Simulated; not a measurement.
# K2La2Ti2O8, a composed functional: a self-consistent calculation at fixed positions

Program: an electronic-structure code (development build), plane waves with its own PAW datasets. The cell matches entry 2229871 of the Crystallography Open Database, at 1.022 times its volume per atom.

## Input

Lengths are in Å, energies in eV and positions fractional. Keys for the starting density, mixing and convergence are left out.

```yaml
crystal:
  lattice:
    - [3.869038, 0.0, 0.0]
    - [0.0, 3.869038, 0.0]
    - [0.0, 0.0, 13.565881]
  atoms:
    - { symbol: K, position: [0.25, 0.25, 0.595] }
    - { symbol: K, position: [0.75, 0.75, 0.405] }
    - { symbol: La, position: [0.25, 0.25, 0.89446] }
    - { symbol: La, position: [0.75, 0.75, 0.10554] }
    - { symbol: Ti, position: [0.75, 0.75, 0.74203] }
    - { symbol: Ti, position: [0.25, 0.25, 0.25797] }
    - { symbol: O, position: [0.75, 0.25, 0.7723] }
    - { symbol: O, position: [0.25, 0.75, 0.7723] }
    - { symbol: O, position: [0.25, 0.75, 0.2277] }
    - { symbol: O, position: [0.75, 0.25, 0.2277] }
    - { symbol: O, position: [0.25, 0.25, 0.3897] }
    - { symbol: O, position: [0.75, 0.75, 0.6103] }
    - { symbol: O, position: [0.25, 0.25, 0.0681] }
    - { symbol: O, position: [0.75, 0.75, 0.9319] }
kpoints:
  mp_grid: { grid: [5, 5, 2], shift: [0.0, 0.0, 0.5] }
magnetization:
  spin_polarized: false
scf:
  occupations: { method: gaussian, width: 0.0275 }
  lower_state_search: "off"
hamiltonian:
  pseudopotentials: { kind: paw }
  xc:
    exchange: { pbe: { weight: 1.0, kappa: 0.957, mu: 0.2201 } }
    correlation: pbesol
basis:
  ecutwfc: 420
```

## Result

- Free energy: -25201.0576 eV per cell, -1800.0755 eV per atom (its zero depends on the PAW datasets)
- Energy extrapolated to zero smearing: -25201.0576 eV per cell
- Valence electrons: 112
- k-points at the start of the run: 6
- Spin: not polarised

Electrons near each atom are the smooth valence density's integral over a sphere (radii in Å: K 1.40, La 1.40, Ti 1.40, O 0.95). The spheres may overlap, only waves up to 11 Å⁻¹ are summed, and the values aren't ionic charges.

| Atom | Electrons |
|---|---|
| K 1 | 7.89 |
| K 2 | 7.89 |
| La 3 | 8.22 |
| La 4 | 8.22 |
| Ti 5 | 11.99 |
| Ti 6 | 11.99 |
| O 7 | 5.75 |
| O 8 | 5.75 |
| O 9 | 5.75 |
| O 10 | 5.75 |
| O 11 | 5.67 |
| O 12 | 5.67 |
| O 13 | 5.62 |
| O 14 | 5.62 |

Long-wave Fourier components of the smooth valence density, as its integral over the cell times exp(-iG·r), in electrons:

| h k l | d, Å | Re | Im |
|---|---|---|---|
| 0 0 1 | 13.566 | 5.82 | 0.00 |
| 0 0 2 | 6.783 | -23.4 | 0.00 |
| 0 0 3 | 4.522 | -0.14 | 0.00 |
| 0 1 1 | 3.721 | -13.8 | 0.00 |
| 0 1 -1 | 3.721 | 13.8 | 0.00 |
| 1 0 1 | 3.721 | -13.8 | 0.00 |
| 1 0 -1 | 3.721 | 13.8 | 0.00 |
| 0 0 4 | 3.392 | 4.42 | 0.00 |
| 0 1 2 | 3.361 | 2.79 | 0.00 |
| 0 1 -2 | 3.361 | -2.79 | 0.00 |
| 1 0 2 | 3.361 | 2.79 | 0.00 |
| 1 0 -2 | 3.361 | -2.79 | 0.00 |
| 0 1 3 | 2.940 | 14.3 | 0.00 |
| 0 1 -3 | 2.940 | -14.3 | 0.00 |

This state isn't known to be the ground state.
